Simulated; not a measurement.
# Pt2Au8, a composed functional: a self-consistent calculation at fixed positions

Program: an electronic-structure code (development build), plane waves with its own PAW datasets. The cell is a known structure type with other elements put in, at an estimated volume. It was generated, and needn't be a real material.

## Input

Lengths are in Å, energies in eV and positions fractional. Keys for the starting density, mixing and convergence are left out.

```yaml
crystal:
  lattice:
    - [0.0, 5.439324, 3.346555]
    - [0.0, -5.439324, 3.346555]
    - [5.618604, 0.0, -3.346555]
  atoms:
    - { symbol: Pt, position: [0.0, 0.0, 0.0] }
    - { symbol: Pt, position: [0.75, 0.25, 0.5] }
    - { symbol: Au, position: [0.2787, 0.0055, 0.3182] }
    - { symbol: Au, position: [0.6873, 0.9605, 0.6818] }
    - { symbol: Au, position: [0.7105, 0.9373, 0.1818] }
    - { symbol: Au, position: [0.7555, 0.5287, 0.8182] }
    - { symbol: Au, position: [0.7701, 0.4919, 0.326] }
    - { symbol: Au, position: [0.1659, 0.4441, 0.674] }
    - { symbol: Au, position: [0.1941, 0.4159, 0.174] }
    - { symbol: Au, position: [0.2419, 0.0201, 0.826] }
kpoints:
  mp_grid: { grid: [4, 4, 3], shift: [0.5, 0.5, 0.0] }
magnetization:
  spin_polarized: false
scf:
  occupations: { method: fermi_dirac }
  lower_state_search: "off"
hamiltonian:
  pseudopotentials: { kind: paw }
  xc: { exchange: r2scan, correlation: pbe }
basis:
  ecutwfc: 500
```

## Result

- Free energy: -130345.5973 eV per cell, -13034.5597 eV per atom (its zero depends on the PAW datasets)
- Energy extrapolated to zero smearing: -130345.5116 eV per cell
- Valence electrons: 188
- k-points at the start of the run: 16
- Spin: not polarised

Electrons near each atom are the smooth valence density's integral over a sphere (radii in Å: Pt 1.40, Au 1.40). The spheres may overlap, only waves up to 11 Å⁻¹ are summed, and the values aren't ionic charges.

| Atom | Electrons |
|---|---|
| Pt 1 | 18.62 |
| Pt 2 | 18.62 |
| Au 3 | 18.09 |
| Au 4 | 18.09 |
| Au 5 | 18.09 |
| Au 6 | 18.09 |
| Au 7 | 18.16 |
| Au 8 | 18.16 |
| Au 9 | 18.16 |
| Au 10 | 18.16 |

Long-wave Fourier components of the smooth valence density, as its integral over the cell times exp(-iG·r), in electrons:

| h k l | d, Å | Re | Im |
|---|---|---|---|
| 0 1 0 | 5.084 | 16.4 | -19.0 |
| 0 1 -1 | 5.084 | 19.0 | 16.4 |
| 1 0 0 | 5.084 | 19.0 | 16.4 |
| 1 0 -1 | 5.084 | 16.4 | -19.0 |
| 1 -1 1 | 3.908 | 34.3 | 0.00 |
| 1 -1 -1 | 3.908 | 34.3 | 0.00 |
| 0 1 1 | 3.130 | 10.7 | 10.9 |
| 0 1 -2 | 3.130 | 10.9 | -10.7 |
| 1 0 1 | 3.130 | 10.9 | -10.7 |
| 1 0 -2 | 3.130 | 10.7 | 10.9 |
| 1 -2 0 | 3.067 | 9.69 | -10.0 |
| 1 -2 1 | 3.067 | 10.0 | 9.69 |
| 2 -1 0 | 3.067 | 10.0 | -9.69 |
| 2 -1 -1 | 3.067 | 9.69 | 10.0 |

This state isn't known to be the ground state.
